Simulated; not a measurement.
# F6FePb, r2SCAN +U: a self-consistent calculation at fixed positions

Program: an electronic-structure code (development build), plane waves with its own PAW datasets. The cell is a known structure type with other elements put in, then strained and with its atoms displaced. It was generated, and needn't be a real material.

## Input

Lengths are in Å, energies in eV and positions fractional. Keys for the starting density, mixing and convergence are left out.

```yaml
crystal:
  lattice:
    - [5.01084, -0.001431, -0.019155]
    - [-2.436444, 4.412084, 0.000981]
    - [0.048913, -2.639723, 4.730066]
  atoms:
    - { symbol: F, position: [0.216325, 0.850162, 0.693041] }
    - { symbol: F, position: [0.69342, 0.099148, 0.198448] }
    - { symbol: F, position: [0.606033, 0.499822, 0.74427] }
    - { symbol: F, position: [0.391288, 0.570719, 0.28555] }
    - { symbol: F, position: [0.877924, 0.066207, 0.656812] }
    - { symbol: F, position: [0.160501, 0.879637, 0.302684] }
    - { symbol: Fe, position: [0.987908, 0.014076, 0.988396] }
    - { symbol: Pb, position: [0.518123, 0.975997, 0.508373] }
kpoints:
  mp_grid: { grid: [4, 5, 4], shift: [0.0, 0.0, 0.0] }
magnetization:
  spin_polarized: true
scf:
  occupations: { method: fermi_dirac }
hamiltonian:
  pseudopotentials: { kind: paw }
  xc: r2scan
  hubbard:
    projectors: all-electron-ortho-atomic
    sites: [{ species: Fe, l: d, u_eff: 6.92 }]
basis:
  ecutwfc: 500
```

## Result

- Free energy: -21257.2555 eV per cell, -2657.1569 eV per atom (its zero depends on the PAW datasets)
- Energy extrapolated to zero smearing: -21257.2555 eV per cell
- Valence electrons: 72
- k-points at the start of the run: 42
- Spin: collinear
- Total spin moment of the cell: about 4.0 μB

Electrons near each atom are the smooth valence density's integral over a sphere (radii in Å: F 0.96, Fe 1.40, Pb 1.40). The spheres may overlap, only waves up to 11 Å⁻¹ are summed, and the values aren't ionic charges. The spin moments are the program's own, from other spheres that don't overlap.

| Atom | Electrons | Spin moment, μB |
|---|---|---|
| F 1 | 6.92 | 0.01 |
| F 2 | 6.80 | 0.03 |
| F 3 | 6.74 | 0.02 |
| F 4 | 7.09 | 0.01 |
| F 5 | 6.96 | 0.01 |
| F 6 | 6.87 | 0.01 |
| Fe 7 | 15.12 | 3.45 |
| Pb 8 | 14.56 | 0.00 |

Eigenvalues of the Hubbard occupation matrices (spin up; spin down):

- Fe 7 3d: 0.99 1.00 1.00 1.00 1.00; 0.02 0.02 0.04 0.07 1.00

Long-wave Fourier components of the smooth valence density, as its integral over the cell times exp(-iG·r), in electrons:

| h k l | d, Å | Re | Im |
|---|---|---|---|
| 0 0 1 | 4.725 | -4.31 | 0.84 |
| 1 0 0 | 4.239 | 0.52 | 0.79 |
| 1 -1 0 | 4.159 | 2.95 | 4.73 |
| 0 1 -1 | 4.133 | 0.01 | -5.71 |
| 0 1 0 | 3.848 | 28.2 | 5.98 |
| 1 -1 1 | 3.666 | 24.6 | 6.84 |
| 1 0 -1 | 3.655 | 22.5 | -0.09 |
| 1 0 1 | 2.817 | 10.3 | 7.05 |
| 1 -1 -1 | 2.765 | 10.5 | -5.45 |
| 0 1 -2 | 2.681 | 19.8 | 2.74 |
| 1 1 -1 | 2.549 | 1.84 | -0.33 |
| 1 -2 1 | 2.517 | 1.49 | -0.67 |
| 2 -1 0 | 2.505 | 3.73 | 0.63 |
| 0 1 1 | 2.454 | 2.30 | -4.65 |

This state isn't known to be the ground state.
